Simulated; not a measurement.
# P2O7Cu2, a composed functional +U: a self-consistent calculation at fixed positions

Program: an electronic-structure code (development build), plane waves with its own PAW datasets. The cell is strained, with displaced atoms. It was generated, and needn't be a real material.

## Input

Lengths are in Å, energies in eV and positions fractional. Keys for the starting density, mixing and convergence are left out.

```yaml
crystal:
  lattice:
    - [3.406489, 4.107255, -0.019608]
    - [3.442655, -4.13767, -0.033469]
    - [1.516934, -0.013981, -4.314239]
  atoms:
    - { symbol: P, position: [0.186797, 0.202041, 0.105719] }
    - { symbol: P, position: [0.801096, 0.799303, 0.900554] }
    - { symbol: O, position: [0.009136, 0.996335, 0.98866] }
    - { symbol: O, position: [0.357353, 0.051917, 0.274228] }
    - { symbol: O, position: [0.964458, 0.647343, 0.727657] }
    - { symbol: O, position: [0.655645, 0.962192, 0.735937] }
    - { symbol: O, position: [0.047796, 0.347679, 0.270049] }
    - { symbol: O, position: [0.375706, 0.363566, 0.795131] }
    - { symbol: O, position: [0.613763, 0.630194, 0.202798] }
    - { symbol: Cu, position: [0.316269, 0.690139, 0.494307], spin: 1.0 }
    - { symbol: Cu, position: [0.691767, 0.323186, 0.49305], spin: -1.0 }
kpoints:
  mp_grid: { grid: [4, 4, 4], shift: [0.0, 0.0, 0.5] }
magnetization:
  spin_polarized: true
scf:
  occupations: { method: cold, width: 0.0969 }
  lower_state_search: "off"
hamiltonian:
  pseudopotentials: { kind: paw }
  xc:
    exchange: { pbe: { weight: 1.0, kappa: 0.618, mu: 0.2659 } }
    correlation: { pbesol: 1.0 }
  hubbard: { projectors: atomic, sites: [{ species: Cu, l: d, u_eff: 1.73 }] }
basis:
  ecutwfc: 420
```

## Result

- Free energy: -18813.1122 eV per cell, -1710.2829 eV per atom (its zero depends on the PAW datasets)
- Energy extrapolated to zero smearing: -18813.1122 eV per cell
- Valence electrons: 90
- k-points at the start of the run: 32
- Spin: collinear
- Total spin moment of the cell: about 0.0 μB

Electrons near each atom are the smooth valence density's integral over a sphere (radii in Å: P 1.39, O 0.95, Cu 1.40). The spheres may overlap, only waves up to 11 Å⁻¹ are summed, and the values aren't ionic charges. The spin moments are the program's own, from other spheres that don't overlap.

| Atom | Electrons | Spin moment, μB |
|---|---|---|
| P 1 | 10.39 | 0.00 |
| P 2 | 10.27 | 0.00 |
| O 3 | 6.10 | 0.00 |
| O 4 | 5.89 | 0.08 |
| O 5 | 5.92 | 0.06 |
| O 6 | 5.97 | -0.06 |
| O 7 | 6.05 | -0.04 |
| O 8 | 5.93 | 0.00 |
| O 9 | 5.96 | -0.01 |
| Cu 10 | 18.77 | 0.62 |
| Cu 11 | 18.65 | -0.65 |

Long-wave Fourier components of the smooth valence density, as its integral over the cell times exp(-iG·r), in electrons:

| h k l | d, Å | Re | Im |
|---|---|---|---|
| 0 1 0 | 5.095 | -9.57 | -0.03 |
| 1 0 0 | 5.059 | -9.19 | -0.35 |
| 0 0 1 | 4.302 | -22.7 | -0.91 |
| 1 -1 0 | 4.122 | -9.00 | -0.26 |
| 0 1 1 | 3.837 | 10.1 | 0.75 |
| 1 0 1 | 3.812 | 8.98 | 1.06 |
| 1 1 0 | 3.222 | 16.6 | -1.45 |
| 1 1 1 | 3.140 | -46.3 | 1.05 |
| 1 -1 -1 | 2.981 | 29.2 | -0.18 |
| 1 -1 1 | 2.972 | 30.6 | 1.04 |
| 0 1 -1 | 2.921 | 19.6 | -1.21 |
| 1 0 -1 | 2.919 | 18.7 | -1.43 |
| 0 2 0 | 2.547 | -12.1 | 1.04 |
| 1 -2 0 | 2.534 | 19.8 | 1.41 |

This state isn't known to be the ground state.
